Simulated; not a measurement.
# CuNiO2, r2SCAN with spin-orbit coupling: a self-consistent calculation at fixed positions

Program: an electronic-structure code (development build), plane waves with its own PAW datasets. The cell is a known structure type with other elements put in, then strained and with its atoms displaced. It was generated, and needn't be a real material.

## Input

Lengths are in Å, energies in eV and positions fractional. Keys for the starting density, mixing and convergence are left out.

```yaml
crystal:
  lattice:
    - [0.654096, -2.755894, -0.028509]
    - [5.112168, 2.770429, 0.132762]
    - [-0.614894, 1.329019, 2.421548]
  atoms:
    - { symbol: Cu, position: [0.038412, 0.015747, 0.065842], spin: 1, spin_axis: [-0.55929, 0.80562, -0.19534] }
    - { symbol: Ni, position: [0.000322, 0.52293, 0.506647], spin: 2, spin_axis: [-0.55929, 0.80562, -0.19534] }
    - { symbol: O, position: [0.294169, 0.31943, 0.208356] }
    - { symbol: O, position: [0.681985, 0.64624, 0.760652] }
kpoints:
  mp_grid: { grid: [8, 3, 7], shift: [0.0, 0.0, 0.5] }
magnetization:
  noncollinear: true
  spin_orbit: true
scf:
  occupations: { method: fermi_dirac }
hamiltonian:
  pseudopotentials: { kind: paw_fr }
  xc: r2scan
basis:
  ecutwfc: 500
```

## Result

- Free energy: -13606.7638 eV per cell, -3401.6909 eV per atom (its zero depends on the PAW datasets)
- Energy extrapolated to zero smearing: -13606.7507 eV per cell
- Valence electrons: 49
- k-points at the start of the run: 168
- Spin: spinor wavefunctions
- Total spin moment of the cell: about (-0.6, 0.8, -0.2) μB

Electrons near each atom are the smooth valence density's integral over a sphere (radii in Å: Cu 1.40, Ni 1.38, O 0.95). The spheres may overlap, only waves up to 11 Å⁻¹ are summed, and the values aren't ionic charges. The spin moments are the program's own, under a smooth weight round each atom that overlaps its neighbours', so an atom can show some of a neighbour's spin and they needn't add up to the total.

| Atom | Electrons | Spin moment (x, y, z), μB |
|---|---|---|
| Cu 1 | 19.00 | 0.01, -0.02, 0.01 |
| Ni 2 | 19.76 | -0.49, 0.70, -0.17 |
| O 3 | 5.83 | -0.07, 0.11, -0.03 |
| O 4 | 5.97 | -0.18, 0.26, -0.06 |

Long-wave Fourier components of the smooth valence density, as its integral over the cell times exp(-iG·r), in electrons:

| h k l | d, Å | Re | Im |
|---|---|---|---|
| 0 1 0 | 5.587 | -4.52 | -0.03 |
| 0 2 0 | 2.794 | 22.4 | -7.30 |
| 1 0 -1 | 2.423 | 7.36 | 1.62 |
| 0 0 1 | 2.413 | 1.14 | -4.56 |
| 1 -1 0 | 2.400 | 8.32 | -3.79 |
| 1 -1 -1 | 2.389 | 23.9 | 5.62 |
| 1 0 0 | 2.334 | 21.6 | -3.23 |
| 0 1 -1 | 2.300 | 28.9 | 2.77 |
| 0 1 1 | 2.139 | 15.3 | -9.21 |
| 1 -2 0 | 2.095 | 17.9 | 3.15 |
| 1 1 -1 | 2.087 | 17.0 | -0.74 |
| 1 -2 -1 | 2.024 | -4.32 | 2.00 |
| 1 1 0 | 1.971 | -3.28 | -2.97 |
| 0 2 -1 | 1.923 | -4.35 | 4.20 |

This state isn't known to be the ground state.
